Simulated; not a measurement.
# RbDyCu2F6, PBE: a self-consistent calculation at fixed positions

Program: an electronic-structure code (development build), plane waves with its own PAW datasets. The cell is a known structure type with other elements put in, at an estimated volume. It was generated, and needn't be a real material.

## Input

Lengths are in Å, energies in eV and positions fractional. Keys for the starting density, mixing and convergence are left out.

```yaml
crystal:
  lattice:
    - [0.0, 4.25894, 4.25894]
    - [4.25894, 0.0, 4.25894]
    - [4.25894, 4.25894, 0.0]
  atoms:
    - { symbol: Rb, position: [0.5, 0.5, 0.5] }
    - { symbol: Dy, position: [0.0, 0.0, 0.0] }
    - { symbol: Cu, position: [0.25, 0.25, 0.25] }
    - { symbol: Cu, position: [0.75, 0.75, 0.75] }
    - { symbol: F, position: [0.7762, 0.2238, 0.2238] }
    - { symbol: F, position: [0.2238, 0.7762, 0.2238] }
    - { symbol: F, position: [0.2238, 0.7762, 0.7762] }
    - { symbol: F, position: [0.7762, 0.2238, 0.7762] }
    - { symbol: F, position: [0.2238, 0.2238, 0.7762] }
    - { symbol: F, position: [0.7762, 0.7762, 0.2238] }
kpoints:
  mp_grid: { grid: [4, 4, 4], shift: [0.0, 0.0, 0.0] }
magnetization:
  spin_polarized: false
scf:
  occupations: { method: fermi_dirac, width: 0.0755 }
  lower_state_search: "off"
hamiltonian:
  pseudopotentials: { kind: paw }
  xc: pbe
basis:
  ecutwfc: 420
```

## Result

- Free energy: -31967.1421 eV per cell, -3196.7142 eV per atom (its zero depends on the PAW datasets)
- Energy extrapolated to zero smearing: -31966.9367 eV per cell
- Valence electrons: 109
- k-points at the start of the run: 8
- Spin: not polarised

Electrons near each atom are the smooth valence density's integral over a sphere (radii in Å: Rb 1.40, Dy 1.40, Cu 1.40, F 0.96). The spheres may overlap, only waves up to 11 Å⁻¹ are summed, and the values aren't ionic charges.

| Atom | Electrons |
|---|---|
| Rb 1 | 7.78 |
| Dy 2 | 19.71 |
| Cu 3 | 17.77 |
| Cu 4 | 17.77 |
| F 5 | 6.78 |
| F 6 | 6.78 |
| F 7 | 6.78 |
| F 8 | 6.78 |
| F 9 | 6.78 |
| F 10 | 6.78 |

Long-wave Fourier components of the smooth valence density, as its integral over the cell times exp(-iG·r), in electrons:

| h k l | d, Å | Re | Im |
|---|---|---|---|
| 0 0 1 | 4.918 | 16.0 | 0.00 |
| 0 1 0 | 4.918 | 16.0 | 0.00 |
| 1 0 0 | 4.918 | 16.0 | 0.00 |
| 1 1 1 | 4.918 | 16.0 | 0.00 |
| 0 1 1 | 4.259 | 1.91 | 0.00 |
| 1 0 1 | 4.259 | 1.91 | 0.00 |
| 1 1 0 | 4.259 | 1.91 | 0.00 |
| 0 1 -1 | 3.011 | 36.3 | 0.00 |
| 1 0 -1 | 3.011 | 36.3 | 0.00 |
| 1 1 2 | 3.011 | 36.3 | 0.00 |
| 1 2 1 | 3.011 | 36.3 | 0.00 |
| 1 -1 0 | 3.011 | 36.3 | 0.00 |
| 2 1 1 | 3.011 | 36.3 | 0.00 |
| 0 1 2 | 2.568 | 6.37 | 0.00 |

This state isn't known to be the ground state.
